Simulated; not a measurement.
# Co3BGa2, PBE: a self-consistent calculation at fixed positions

Program: an electronic-structure code (development build), plane waves with its own PAW datasets. The cell is a known structure type with other elements put in, at an estimated volume. It was generated, and needn't be a real material.

## Input

Lengths are in Å, energies in eV and positions fractional. Keys for the starting density, mixing and convergence are left out.

```yaml
crystal:
  lattice:
    - [4.095589, 7.093766, 0.0]
    - [-4.095589, 7.093766, 0.0]
    - [0.0, 0.0, 3.776325]
  atoms:
    - { symbol: Co, position: [0.5, 0.5, 0.5] }
    - { symbol: Co, position: [0.5, 0.0, 0.5] }
    - { symbol: Co, position: [0.0, 0.5, 0.5] }
    - { symbol: B, position: [0.0, 0.0, 0.0] }
    - { symbol: Ga, position: [0.3333, 0.3334, 0.0] }
    - { symbol: Ga, position: [0.6666, 0.6667, 0.0] }
kpoints:
  mp_grid: { grid: [3, 3, 5], shift: [0.0, 0.0, 0.5] }
magnetization:
  spin_polarized: false
scf:
  occupations: { method: fermi_dirac, width: 0.0556 }
  lower_state_search: "off"
hamiltonian:
  pseudopotentials: { kind: paw }
  xc: pbe
basis:
  ecutwfc: 420
```

## Result

- Free energy: -23083.0290 eV per cell, -3847.1715 eV per atom (its zero depends on the PAW datasets)
- Energy extrapolated to zero smearing: -23082.8795 eV per cell
- Valence electrons: 80
- k-points at the start of the run: 12
- Spin: not polarised

Electrons near each atom are the smooth valence density's integral over a sphere (radii in Å: Co 1.39, B 1.15, Ga 1.40). The spheres may overlap, only waves up to 11 Å⁻¹ are summed, and the values aren't ionic charges.

| Atom | Electrons |
|---|---|
| Co 1 | 15.82 |
| Co 2 | 15.82 |
| Co 3 | 15.82 |
| B 4 | 1.81 |
| Ga 5 | 11.59 |
| Ga 6 | 11.59 |

Long-wave Fourier components of the smooth valence density, as its integral over the cell times exp(-iG·r), in electrons:

| h k l | d, Å | Re | Im |
|---|---|---|---|
| 0 1 0 | 7.094 | -25.4 | 0.00 |
| 1 0 0 | 7.094 | -25.4 | 0.00 |
| 1 1 0 | 7.094 | -25.4 | 0.00 |
| 1 -1 0 | 4.096 | 8.25 | 0.01 |
| 1 2 0 | 4.096 | 8.25 | -0.01 |
| 2 1 0 | 4.096 | 8.25 | 0.01 |
| 0 0 1 | 3.776 | -19.9 | 0.00 |
| 0 2 0 | 3.547 | 32.2 | 0.01 |
| 2 0 0 | 3.547 | 32.2 | -0.01 |
| 2 2 0 | 3.547 | 32.1 | 0.00 |
| 0 1 1 | 3.333 | 4.95 | 0.00 |
| 0 1 -1 | 3.333 | 4.95 | 0.00 |
| 1 0 1 | 3.333 | 4.95 | 0.00 |
| 1 0 -1 | 3.333 | 4.95 | 0.00 |

This state isn't known to be the ground state.
